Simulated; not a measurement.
# S2Ru, r2SCAN: a self-consistent calculation at fixed positions

Program: an electronic-structure code (development build), plane waves with its own PAW datasets. The cell is a known structure type with other elements put in, at an estimated volume. It was generated, and needn't be a real material.

## Input

Lengths are in Å, energies in eV and positions fractional. Keys for the starting density, mixing and convergence are left out.

```yaml
crystal:
  lattice:
    - [0.0, 3.235135, 0.0]
    - [3.235135, 0.0, 0.0]
    - [1.617567, 1.617567, -5.681926]
  atoms:
    - { symbol: S, position: [0.34, 0.34, 0.32] }
    - { symbol: S, position: [0.66, 0.66, 0.68] }
    - { symbol: Ru, position: [0.0, 0.0, 0.0] }
kpoints:
  mp_grid: { grid: [6, 6, 3], shift: [0.5, 0.5, 0.5] }
magnetization:
  spin_polarized: false
scf:
  occupations: { method: fermi_dirac, width: 0.0149 }
  lower_state_search: "off"
hamiltonian:
  pseudopotentials: { kind: paw }
  xc: r2scan
basis:
  ecutwfc: 500
```

## Result

- Free energy: -7699.1394 eV per cell, -2566.3798 eV per atom (its zero depends on the PAW datasets)
- Energy extrapolated to zero smearing: -7699.1376 eV per cell
- Valence electrons: 28
- k-points at the start of the run: 33
- Spin: not polarised

Electrons near each atom are the smooth valence density's integral over a sphere (radii in Å: S 1.32, Ru 1.40). The spheres may overlap, only waves up to 11 Å⁻¹ are summed, and the values aren't ionic charges.

| Atom | Electrons |
|---|---|
| S 1 | 4.93 |
| S 2 | 4.93 |
| Ru 3 | 14.47 |

Long-wave Fourier components of the smooth valence density, as its integral over the cell times exp(-iG·r), in electrons:

| h k l | d, Å | Re | Im |
|---|---|---|---|
| 0 0 1 | 5.682 | 9.61 | 0.00 |
| 0 1 0 | 3.111 | 6.99 | 0.00 |
| 0 1 1 | 3.111 | 6.99 | 0.00 |
| 1 0 0 | 3.111 | 6.99 | 0.00 |
| 1 0 1 | 3.111 | 6.99 | 0.00 |
| 0 0 2 | 2.841 | 6.12 | 0.00 |
| 0 1 2 | 2.460 | 11.0 | 0.00 |
| 0 1 -1 | 2.460 | 11.0 | 0.00 |
| 1 0 2 | 2.460 | 11.0 | 0.00 |
| 1 0 -1 | 2.460 | 11.0 | 0.00 |
| 1 -1 0 | 2.288 | 9.69 | 0.00 |
| 1 1 1 | 2.288 | 9.70 | 0.00 |
| 1 1 0 | 2.122 | 5.51 | 0.00 |
| 1 1 2 | 2.122 | 5.51 | 0.00 |

This state isn't known to be the ground state.
